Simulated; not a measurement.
# Se4In2Er, PBE +U: a self-consistent calculation at fixed positions

Program: an electronic-structure code (development build), plane waves with its own PAW datasets. The cell is a known structure type with other elements put in, at an estimated volume. It was generated, and needn't be a real material.

## Input

Lengths are in Å, energies in eV and positions fractional. Keys for the starting density, mixing and convergence are left out.

```yaml
crystal:
  lattice:
    - [0.0, 5.90643775, 0.0]
    - [5.90643775, 0.0, 0.0]
    - [2.95321837, 2.95321837, -5.9054033]
  atoms:
    - { symbol: Se, position: [0.35, 0.39, 0.74], spin: 0.0 }
    - { symbol: Se, position: [0.61, 0.09, 0.26], spin: 0.0 }
    - { symbol: Se, position: [0.91, 0.87, 0.74], spin: 0.0 }
    - { symbol: Se, position: [0.13, 0.65, 0.26], spin: 0.0 }
    - { symbol: In, position: [0.75, 0.25, 0.5], spin: 0.0 }
    - { symbol: Er, position: [0.0, 0.0, 0.0], spin: 3.0 }
    - { symbol: In, position: [0.5, 0.5, 0.0], spin: 0.0 }
kpoints:
  mp_grid: { grid: [4, 4, 3], shift: [0.5, 0.5, 0.0] }
magnetization:
  spin_polarized: true
scf:
  occupations: { method: fermi_dirac }
hamiltonian:
  pseudopotentials: { kind: paw }
  xc: pbe
  hubbard:
    projectors: all-electron-ortho-atomic
    sites: [{ species: Er, l: f, u_eff: 5.94 }]
basis:
  ecutwfc: 420
```

## Result

- Free energy: -45163.1856 eV per cell, -6451.8837 eV per atom (its zero depends on the PAW datasets)
- Energy extrapolated to zero smearing: -45163.1260 eV per cell
- Valence electrons: 112
- k-points at the start of the run: 24
- Spin: collinear
- Total spin moment of the cell: about 3.0 μB

Electrons near each atom are the smooth valence density's integral over a sphere (radii in Å: Se 1.40, In 1.40, Er 1.40). The spheres may overlap, only waves up to 11 Å⁻¹ are summed, and the values aren't ionic charges. The spin moments are the program's own, from other spheres that don't overlap.

| Atom | Electrons | Spin moment, μB |
|---|---|---|
| Se 1 | 15.12 | -0.01 |
| Se 2 | 15.12 | -0.01 |
| Se 3 | 15.12 | -0.01 |
| Se 4 | 15.12 | -0.01 |
| In 5 | 11.47 | 0.00 |
| Er 6 | 20.21 | 2.96 |
| In 7 | 11.47 | 0.00 |

Eigenvalues of the Hubbard occupation matrices (spin up; spin down):

- Er 6 4f: 1.00 1.00 1.00 1.00 1.00 1.00 1.00; 0.01 0.01 0.04 1.00 1.00 1.00 1.00

Long-wave Fourier components of the smooth valence density, as its integral over the cell times exp(-iG·r), in electrons:

| h k l | d, Å | Re | Im |
|---|---|---|---|
| 0 0 1 | 5.905 | 15.5 | 0.00 |
| 0 1 1 | 5.283 | 10.5 | 5.36 |
| 1 0 1 | 5.283 | 10.5 | -5.36 |
| 0 1 0 | 5.283 | 10.5 | -5.36 |
| 1 0 0 | 5.283 | 10.5 | 5.36 |
| 1 1 1 | 4.176 | 16.5 | 0.00 |
| 1 -1 0 | 4.176 | 16.5 | 0.00 |
| 1 1 0 | 3.410 | 32.2 | 46.3 |
| 1 1 2 | 3.410 | 32.2 | -46.3 |
| 1 -1 1 | 3.410 | 32.2 | 46.3 |
| 1 -1 -1 | 3.410 | 32.2 | -46.3 |
| 0 1 2 | 3.276 | 4.93 | -11.6 |
| 0 1 -1 | 3.276 | 4.93 | 11.6 |
| 1 0 2 | 3.276 | 4.93 | 11.6 |

This state isn't known to be the ground state. An open f shell has many self-consistent states, and a run often ends in a higher one.
